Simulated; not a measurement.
# Al8F23, r2SCAN: a self-consistent calculation at fixed positions

Program: an electronic-structure code (development build), plane waves with its own PAW datasets. The cell is a crystal's, with a point defect. It was generated, and needn't be a real material.

## Input

Lengths are in Å, energies in eV and positions fractional. Keys for the starting density, mixing and convergence are left out.

```yaml
crystal:
  lattice:
    - [7.458309, -1.414021, -4.034678]
    - [2.578083, 7.179468, -3.908222]
    - [2.487408, 1.520984, 4.000308]
  atoms:
    - { symbol: Al, position: [0.994276, 0.993219, 0.035896] }
    - { symbol: Al, position: [0.494991, 0.486651, 0.015566] }
    - { symbol: Al, position: [0.50802, 0.994217, 0.468438] }
    - { symbol: Al, position: [0.026259, 0.484569, 0.489234] }
    - { symbol: Al, position: [0.746914, 0.252264, 0.479533] }
    - { symbol: Al, position: [0.247153, 0.725588, 0.513489] }
    - { symbol: Al, position: [0.23292, 0.273818, 0.005324] }
    - { symbol: Al, position: [0.777343, 0.754599, 0.038432] }
    - { symbol: F, position: [0.114343, 0.379456, 0.184192] }
    - { symbol: F, position: [0.59673, 0.88271, 0.202914] }
    - { symbol: F, position: [0.600763, 0.37421, 0.69454] }
    - { symbol: F, position: [0.077534, 0.906651, 0.727986] }
    - { symbol: F, position: [0.165917, 0.079348, 0.005537] }
    - { symbol: F, position: [0.662589, 0.586548, 0.991111] }
    - { symbol: F, position: [0.659453, 0.112441, 0.480245] }
    - { symbol: F, position: [0.14956, 0.593712, 0.509571] }
    - { symbol: F, position: [0.88397, 0.161233, 0.789871] }
    - { symbol: F, position: [0.377141, 0.667279, 0.750478] }
    - { symbol: F, position: [0.363628, 0.179849, 0.30976] }
    - { symbol: F, position: [0.849603, 0.679738, 0.280719] }
    - { symbol: F, position: [0.917937, 0.111652, 0.222476] }
    - { symbol: F, position: [0.408577, 0.627969, 0.286327] }
    - { symbol: F, position: [0.404516, 0.118092, 0.796561] }
    - { symbol: F, position: [0.911975, 0.618538, 0.774247] }
    - { symbol: F, position: [0.820387, 0.427039, 0.511686] }
    - { symbol: F, position: [0.364457, 0.901664, 0.461796] }
    - { symbol: F, position: [0.329471, 0.417549, 0.000286] }
    - { symbol: F, position: [0.835637, 0.902549, 0.99776] }
    - { symbol: F, position: [0.125262, 0.347153, 0.716823] }
    - { symbol: F, position: [0.631599, 0.837982, 0.715343] }
    - { symbol: F, position: [0.647682, 0.319318, 0.206774] }
kpoints:
  mp_grid: { grid: [3, 3, 4], shift: [0.0, 0.5, 0.0] }
magnetization:
  spin_polarized: false
scf:
  occupations: { method: cold, width: 0.0108 }
  lower_state_search: "off"
hamiltonian:
  pseudopotentials: { kind: paw }
  xc: r2scan
basis:
  ecutwfc: 500
```

## Result

- Free energy: -22982.3253 eV per cell, -741.3653 eV per atom (its zero depends on the PAW datasets)
- Energy extrapolated to zero smearing: -22982.3252 eV per cell
- Valence electrons: 185
- k-points at the start of the run: 19
- Spin: not polarised

Electrons near each atom are the smooth valence density's integral over a sphere (radii in Å: Al 1.40, F 0.96). The spheres may overlap, only waves up to 11 Å⁻¹ are summed, and the values aren't ionic charges.

| Atom | Electrons |
|---|---|
| Al 1 | 6.47 |
| Al 2 | 3.90 |
| Al 3 | 4.88 |
| Al 4 | 4.98 |
| Al 5 | 5.97 |
| Al 6 | 5.13 |
| Al 7 | 6.72 |
| Al 8 | 7.67 |
| F 9 | 6.99 |
| F 10 | 6.91 |
| F 11 | 6.86 |
| F 12 | 6.80 |
| F 13 | 6.82 |
| F 14 | 6.79 |
| F 15 | 6.91 |
| F 16 | 6.95 |
| F 17 | 6.84 |
| F 18 | 6.89 |
| F 19 | 6.85 |
| F 20 | 6.97 |
| F 21 | 6.98 |
| F 22 | 6.84 |
| F 23 | 6.79 |
| F 24 | 6.82 |
| F 25 | 6.80 |
| F 26 | 6.85 |
| F 27 | 6.91 |
| F 28 | 6.96 |
| F 29 | 6.95 |
| F 30 | 6.82 |
| F 31 | 6.93 |

Long-wave Fourier components of the smooth valence density, as the integral over the cell of the density times exp(-iG·r), in electrons:

| h k l | d, Å | Re | Im |
|---|---|---|---|
| 1 0 0 | 8.093 | -4.43 | 6.41 |
| 0 1 0 | 8.063 | -2.94 | -5.45 |
| 1 1 0 | 7.016 | -7.28 | -0.76 |
| 0 0 1 | 4.946 | 1.21 | 4.88 |
| 1 -1 0 | 4.939 | 4.24 | 7.04 |
| 0 1 1 | 4.294 | -0.98 | -3.79 |
| 1 0 -1 | 4.235 | 1.67 | -6.02 |
| 2 1 0 | 4.234 | -2.60 | 8.32 |
| 1 2 0 | 4.221 | 2.73 | -9.14 |
| 1 0 1 | 4.206 | 8.89 | 7.95 |
| 0 1 -1 | 4.142 | 7.75 | -2.45 |
| 1 1 1 | 4.097 | 0.32 | 4.58 |
| 2 0 0 | 4.047 | -6.66 | 4.28 |
| 0 2 0 | 4.031 | 3.08 | -4.86 |

This state isn't known to be the ground state.
